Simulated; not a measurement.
# FCu, a composed functional: a self-consistent calculation at fixed positions

Program: an electronic-structure code (development build), plane waves with its own PAW datasets. The system is an isolated atom, molecule or cluster in a periodic box.

## Input

Lengths are in Å, energies in eV and positions fractional. Keys for the starting density, mixing and convergence are left out.

```yaml
crystal:
  lattice:
    - [11.995135, 0.0, 0.0]
    - [0.0, 10.183744, 0.0]
    - [0.0, 0.0, 9.011049]
  atoms:
    - { symbol: F, position: [0.508578, 0.824124, 0.973906] }
    - { symbol: Cu, position: [0.341179, 0.972415, 0.002441] }
kpoints:
  mp_grid: { grid: [1, 1, 1], shift: [0.0, 0.0, 0.0] }
magnetization:
  spin_polarized: false
scf:
  occupations: { method: fermi_dirac }
  lower_state_search: "off"
hamiltonian:
  pseudopotentials: { kind: paw }
  xc: { exchange: { rpw86: 0.32, pbe: 0.68 }, correlation: pbe }
basis:
  ecutwfc: 420
```

## Result

- Free energy: -7440.0593 eV per cell, -3720.0297 eV per atom (its zero depends on the PAW datasets)
- Energy extrapolated to zero smearing: -7440.0467 eV per cell
- Valence electrons: 26
- k-points at the start of the run: 1
- Spin: not polarised

Electrons near each atom are the smooth valence density's integral over a sphere (radii in Å: F 0.96, Cu 1.40). The spheres may overlap, only waves up to 11 Å⁻¹ are summed, and the values aren't ionic charges.

| Atom | Electrons |
|---|---|
| F 1 | 6.49 |
| Cu 2 | 17.73 |

Long-wave Fourier components of the smooth valence density, as its integral over the cell times exp(-iG·r), in electrons:

| h k l | d, Å | Re | Im |
|---|---|---|---|
| 1 0 0 | 11.995 | -17.2 | -14.9 |
| 0 1 0 | 10.184 | 21.0 | 9.66 |
| 0 0 1 | 9.011 | 25.0 | 0.91 |
| 1 1 0 | 7.763 | -10.4 | -22.5 |
| 1 -1 0 | 7.763 | -15.0 | -6.45 |
| 1 0 1 | 7.205 | -16.8 | -15.4 |
| 1 0 -1 | 7.205 | -16.3 | -13.4 |
| 0 1 1 | 6.748 | 19.4 | 9.49 |
| 0 1 -1 | 6.748 | 21.3 | 8.97 |
| 2 0 0 | 5.998 | -0.22 | 15.1 |
| 1 1 1 | 5.881 | -9.33 | -22.2 |
| 1 1 -1 | 5.881 | -10.8 | -21.3 |
| 1 -1 1 | 5.881 | -15.7 | -6.70 |
| 1 -1 -1 | 5.881 | -13.3 | -6.14 |

This state isn't known to be the ground state.
